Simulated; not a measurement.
# Hg2Cr2Cs2Se6, r2SCAN: a self-consistent calculation at fixed positions

Program: an electronic-structure code (development build), plane waves with its own PAW datasets. The cell is a known structure type with other elements put in, at an estimated volume. It was generated, and needn't be a real material.

## Input

Lengths are in Å, energies in eV and positions fractional. Keys for the starting density, mixing and convergence are left out.

```yaml
crystal:
  lattice:
    - [4.218503, 0.0, 0.0]
    - [2.109251, -7.539225, 0.0]
    - [0.0, 0.0, -10.934246]
  atoms:
    - { symbol: Hg, position: [0.45581, 0.08838, 0.75] }
    - { symbol: Hg, position: [0.54419, 0.91162, 0.25] }
    - { symbol: Cr, position: [0.0, 0.0, 0.0] }
    - { symbol: Cr, position: [0.0, 0.0, 0.5] }
    - { symbol: Cs, position: [0.74254, 0.51492, 0.75] }
    - { symbol: Cs, position: [0.25746, 0.48508, 0.25] }
    - { symbol: Se, position: [0.37349, 0.25302, 0.9474] }
    - { symbol: Se, position: [0.62651, 0.74698, 0.4474] }
    - { symbol: Se, position: [0.62651, 0.74698, 0.0526] }
    - { symbol: Se, position: [0.37349, 0.25302, 0.5526] }
    - { symbol: Se, position: [0.06187, 0.87626, 0.75] }
    - { symbol: Se, position: [0.93813, 0.12374, 0.25] }
kpoints:
  mp_grid: { grid: [5, 3, 2], shift: [0.5, 0.0, 0.0] }
magnetization:
  spin_polarized: false
scf:
  occupations: { method: fermi_dirac }
  lower_state_search: "off"
hamiltonian:
  pseudopotentials: { kind: paw }
  xc: r2scan
basis:
  ecutwfc: 500
```

## Result

- Free energy: -78662.9389 eV per cell, -6555.2449 eV per atom (its zero depends on the PAW datasets)
- Energy extrapolated to zero smearing: -78662.6169 eV per cell
- Valence electrons: 182
- k-points at the start of the run: 16
- Spin: not polarised

Electrons near each atom are the smooth valence density's integral over a sphere (radii in Å: Hg 1.40, Cr 1.40, Cs 1.40, Se 1.40). The spheres may overlap, only waves up to 11 Å⁻¹ are summed, and the values aren't ionic charges.

| Atom | Electrons |
|---|---|
| Hg 1 | 18.78 |
| Hg 2 | 18.78 |
| Cr 3 | 12.58 |
| Cr 4 | 12.58 |
| Cs 5 | 6.70 |
| Cs 6 | 6.70 |
| Se 7 | 15.00 |
| Se 8 | 15.00 |
| Se 9 | 15.00 |
| Se 10 | 15.00 |
| Se 11 | 15.03 |
| Se 12 | 15.03 |

Long-wave Fourier components of the smooth valence density, as its integral over the cell times exp(-iG·r), in electrons:

| h k l | d, Å | Re | Im |
|---|---|---|---|
| 0 1 0 | 7.539 | 62.5 | 0.00 |
| 0 1 1 | 6.207 | 15.9 | 0.00 |
| 0 1 -1 | 6.207 | -15.9 | 0.00 |
| 0 0 2 | 5.467 | -5.94 | 0.00 |
| 0 1 2 | 4.426 | -13.7 | 0.00 |
| 0 1 -2 | 4.426 | -13.7 | 0.00 |
| 1 0 0 | 4.062 | -20.1 | 0.00 |
| 1 1 0 | 4.062 | -20.1 | 0.00 |
| 1 0 1 | 3.808 | 20.3 | 0.00 |
| 1 0 -1 | 3.808 | -20.3 | 0.00 |
| 1 1 1 | 3.808 | -20.3 | 0.00 |
| 1 1 -1 | 3.808 | 20.3 | 0.00 |
| 0 2 0 | 3.770 | -6.84 | 0.00 |
| 0 2 1 | 3.564 | 2.11 | 0.00 |

This state isn't known to be the ground state.
